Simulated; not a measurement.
# Co2O8N2, PBE: a self-consistent calculation at fixed positions

Program: an electronic-structure code (development build), plane waves with its own PAW datasets. The cell is a known structure type with other elements put in, then strained and with its atoms displaced. It was generated, and needn't be a real material.

## Input

Lengths are in Å, energies in eV and positions fractional. Keys for the starting density, mixing and convergence are left out.

```yaml
crystal:
  lattice:
    - [-3.199312, 3.205421, 2.837921]
    - [3.195643, -3.201149, 2.828887]
    - [3.198373, 3.20021, -2.833061]
  atoms:
    - { symbol: Co, position: [0.8921, 0.139232, 0.752889] }
    - { symbol: Co, position: [0.114943, 0.860846, 0.245449] }
    - { symbol: O, position: [0.644782, 0.193141, 0.421498] }
    - { symbol: O, position: [0.207138, 0.296964, 0.586252] }
    - { symbol: O, position: [0.274435, 0.208785, 0.073538] }
    - { symbol: O, position: [0.186393, 0.661239, 0.92957] }
    - { symbol: O, position: [0.365835, 0.810981, 0.568626] }
    - { symbol: O, position: [0.803702, 0.37612, 0.064788] }
    - { symbol: O, position: [0.719454, 0.794643, 0.927358] }
    - { symbol: O, position: [0.774495, 0.732443, 0.418548] }
    - { symbol: "N", position: [0.638089, 0.375584, 0.250009] }
    - { symbol: "N", position: [0.379558, 0.643591, 0.768995] }
  symmetry: { detect: false, time_reversal: true }
kpoints:
  mp_grid: { grid: [4, 4, 4], shift: [0.5, 0.0, 0.0] }
magnetization:
  spin_polarized: true
scf:
  occupations: { method: fermi_dirac }
  lower_state_search: "off"
hamiltonian:
  pseudopotentials: { kind: paw }
  xc: pbe
basis:
  ecutwfc: 420
```

## Result

- Free energy: -15536.8286 eV per cell, -1294.7357 eV per atom (its zero depends on the PAW datasets)
- Energy extrapolated to zero smearing: -15536.7169 eV per cell
- Valence electrons: 92
- k-points at the start of the run: 32
- Spin: collinear
- Total spin moment of the cell: about 0.0 μB

Electrons near each atom are the smooth valence density's integral over a sphere (radii in Å: Co 1.39, O 0.95, N 1.02). The spheres may overlap, only waves up to 11 Å⁻¹ are summed, and the values aren't ionic charges. The spin moments are the program's own, from other spheres that don't overlap.

| Atom | Electrons | Spin moment, μB |
|---|---|---|
| Co 1 | 16.38 | -2.60 |
| Co 2 | 16.42 | 2.55 |
| O 3 | 5.58 | 0.01 |
| O 4 | 5.62 | -0.06 |
| O 5 | 5.55 | -0.01 |
| O 6 | 5.60 | -0.01 |
| O 7 | 5.55 | 0.02 |
| O 8 | 5.63 | 0.04 |
| O 9 | 5.64 | -0.01 |
| O 10 | 5.56 | 0.02 |
| N 11 | 5.04 | -0.04 |
| N 12 | 5.16 | 0.04 |

Long-wave Fourier components of the smooth valence density, as its integral over the cell times exp(-iG·r), in electrons:

| h k l | d, Å | Re | Im |
|---|---|---|---|
| 1 -1 0 | 4.526 | -1.60 | 0.44 |
| 0 0 1 | 4.525 | 1.61 | -0.04 |
| 1 0 0 | 4.247 | 14.0 | 0.20 |
| 1 0 -1 | 4.244 | 10.8 | -1.14 |
| 0 1 -1 | 4.241 | -14.0 | 0.58 |
| 0 1 0 | 4.238 | 11.2 | 1.16 |
| 1 -1 1 | 3.203 | -37.0 | -1.71 |
| 1 -1 -1 | 3.197 | 37.2 | -2.24 |
| 1 1 -1 | 2.833 | -3.47 | -0.30 |
| 2 -1 0 | 2.558 | -4.78 | 0.76 |
| 1 0 1 | 2.556 | -0.45 | 0.13 |
| 2 -1 -1 | 2.556 | 4.61 | -1.69 |
| 0 1 -2 | 2.555 | -1.43 | 0.10 |
| 1 -2 1 | 2.554 | -3.08 | 1.80 |

This state isn't known to be the ground state.
